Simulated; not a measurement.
# Cu2Te4Ga2, r2SCAN: a self-consistent calculation at fixed positions

Program: an electronic-structure code (development build), plane waves with its own PAW datasets. The cell matches entry 1542204 of the Crystallography Open Database, at 1.028 times its volume per atom.

## Input

Lengths are in Å, energies in eV and positions fractional. Keys for the starting density, mixing and convergence are left out.

```yaml
crystal:
  lattice:
    - [0.0, 6.050476, 0.0]
    - [6.050476, 0.0, 0.0]
    - [3.025238, 3.025238, -6.011109]
  atoms:
    - { symbol: Cu, position: [0.0, 0.0, 0.0] }
    - { symbol: Cu, position: [0.75, 0.25, 0.5] }
    - { symbol: Te, position: [0.375, 0.375, 0.75] }
    - { symbol: Te, position: [0.625, 0.125, 0.25] }
    - { symbol: Te, position: [0.875, 0.875, 0.75] }
    - { symbol: Te, position: [0.125, 0.625, 0.25] }
    - { symbol: Ga, position: [0.5, 0.5, 0.0] }
    - { symbol: Ga, position: [0.25, 0.75, 0.5] }
kpoints:
  mp_grid: { grid: [4, 4, 3], shift: [0.0, 0.0, 0.0] }
magnetization:
  spin_polarized: false
scf:
  occupations: { method: fermi_dirac, width: 0.0793 }
  lower_state_search: "off"
hamiltonian:
  pseudopotentials: { kind: paw }
  xc: r2scan
basis:
  ecutwfc: 500
```

## Result

- Free energy: -48824.9766 eV per cell, -6103.1221 eV per atom (its zero depends on the PAW datasets)
- Energy extrapolated to zero smearing: -48824.9764 eV per cell
- Valence electrons: 128
- k-points at the start of the run: 17
- Spin: not polarised

Electrons near each atom are the smooth valence density's integral over a sphere (radii in Å: Cu 1.40, Te 1.40, Ga 1.40). The spheres may overlap, only waves up to 11 Å⁻¹ are summed, and the values aren't ionic charges.

| Atom | Electrons |
|---|---|
| Cu 1 | 18.50 |
| Cu 2 | 18.50 |
| Te 3 | 14.26 |
| Te 4 | 14.26 |
| Te 5 | 14.26 |
| Te 6 | 14.26 |
| Ga 7 | 12.08 |
| Ga 8 | 12.08 |

Long-wave Fourier components of the smooth valence density, as its integral over the cell times exp(-iG·r), in electrons:

| h k l | d, Å | Re | Im |
|---|---|---|---|
| 0 1 0 | 5.405 | 6.06 | -6.06 |
| 0 1 1 | 5.405 | 6.06 | 6.06 |
| 1 0 0 | 5.405 | 6.06 | 6.06 |
| 1 0 1 | 5.405 | 6.06 | -6.06 |
| 1 1 0 | 3.486 | 50.5 | 42.3 |
| 1 1 2 | 3.486 | 50.5 | -42.3 |
| 1 -1 1 | 3.486 | 50.5 | 42.3 |
| 1 -1 -1 | 3.486 | 50.5 | -42.3 |
| 0 1 2 | 3.341 | 5.78 | -5.78 |
| 0 1 -1 | 3.341 | 5.78 | 5.78 |
| 1 0 2 | 3.341 | 5.78 | 5.78 |
| 1 0 -1 | 3.341 | 5.78 | -5.78 |
| 0 2 1 | 3.025 | 9.64 | 0.00 |
| 2 0 1 | 3.025 | 9.64 | 0.00 |

This state isn't known to be the ground state.
